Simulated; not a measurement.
# Ti2C2O6, BLYP: a self-consistent calculation at fixed positions

Program: an electronic-structure code (development build), plane waves with its own PAW datasets. The cell is a known structure type with other elements put in, then strained and with its atoms displaced. It was generated, and needn't be a real material.

## Input

Lengths are in Å, energies in eV and positions fractional. Keys for the starting density, mixing and convergence are left out.

```yaml
crystal:
  lattice:
    - [2.329465, 4.003539, -0.019244]
    - [-2.452943, 4.074829, -0.071008]
    - [0.097079, -2.74908, 5.140348]
  atoms:
    - { symbol: Ti, position: [0.00369, 0.966667, 0.987641] }
    - { symbol: Ti, position: [0.504168, 0.478363, 0.498923] }
    - { symbol: C, position: [0.27471, 0.231023, 0.730008] }
    - { symbol: C, position: [0.75645, 0.733114, 0.26118] }
    - { symbol: O, position: [0.575417, 0.937596, 0.749028] }
    - { symbol: O, position: [0.286874, 0.532269, 0.73075] }
    - { symbol: O, position: [0.965466, 0.266897, 0.74034] }
    - { symbol: O, position: [0.516964, 0.024067, 0.242399] }
    - { symbol: O, position: [0.768239, 0.486473, 0.237698] }
    - { symbol: O, position: [0.037021, 0.742209, 0.248438] }
kpoints:
  mp_grid: { grid: [5, 5, 4], shift: [0.0, 0.0, 0.5] }
magnetization:
  spin_polarized: false
scf:
  occupations: { method: gaussian, width: 0.0433 }
  lower_state_search: "off"
hamiltonian:
  pseudopotentials: { kind: paw }
  xc: blyp
basis:
  ecutwfc: 420
```

## Result

- Free energy: -8929.9454 eV per cell, -892.9945 eV per atom (its zero depends on the PAW datasets)
- Energy extrapolated to zero smearing: -8929.9403 eV per cell
- Valence electrons: 68
- k-points at the start of the run: 50
- Spin: not polarised

Electrons near each atom are the smooth valence density's integral over a sphere (radii in Å: Ti 1.40, C 1.06, O 0.95). The spheres may overlap, only waves up to 11 Å⁻¹ are summed, and the values aren't ionic charges.

| Atom | Electrons |
|---|---|
| Ti 1 | 11.06 |
| Ti 2 | 11.43 |
| C 3 | 4.76 |
| C 4 | 6.59 |
| O 5 | 5.86 |
| O 6 | 5.87 |
| O 7 | 5.86 |
| O 8 | 6.00 |
| O 9 | 6.31 |
| O 10 | 5.95 |

Long-wave Fourier components of the smooth valence density, as its integral over the cell times exp(-iG·r), in electrons:

| h k l | d, Å | Re | Im |
|---|---|---|---|
| 0 0 1 | 5.108 | -0.93 | 0.71 |
| 0 1 0 | 3.992 | -1.12 | 2.36 |
| 1 0 0 | 3.932 | -0.50 | 2.81 |
| 1 1 -1 | 3.925 | -1.08 | -2.16 |
| 0 1 -1 | 3.708 | 6.18 | 2.47 |
| 1 0 -1 | 3.577 | 5.72 | 1.61 |
| 1 1 0 | 3.540 | 5.11 | 3.52 |
| 1 1 -2 | 2.810 | 23.0 | -0.21 |
| 1 0 1 | 2.797 | 22.2 | -0.24 |
| 0 1 1 | 2.780 | 22.4 | 3.20 |
| 0 0 2 | 2.554 | -14.0 | -1.64 |
| 0 1 -2 | 2.505 | 1.72 | -3.07 |
| 1 0 -2 | 2.438 | 1.03 | -3.32 |
| 1 1 1 | 2.416 | 0.53 | 1.90 |

This state isn't known to be the ground state.
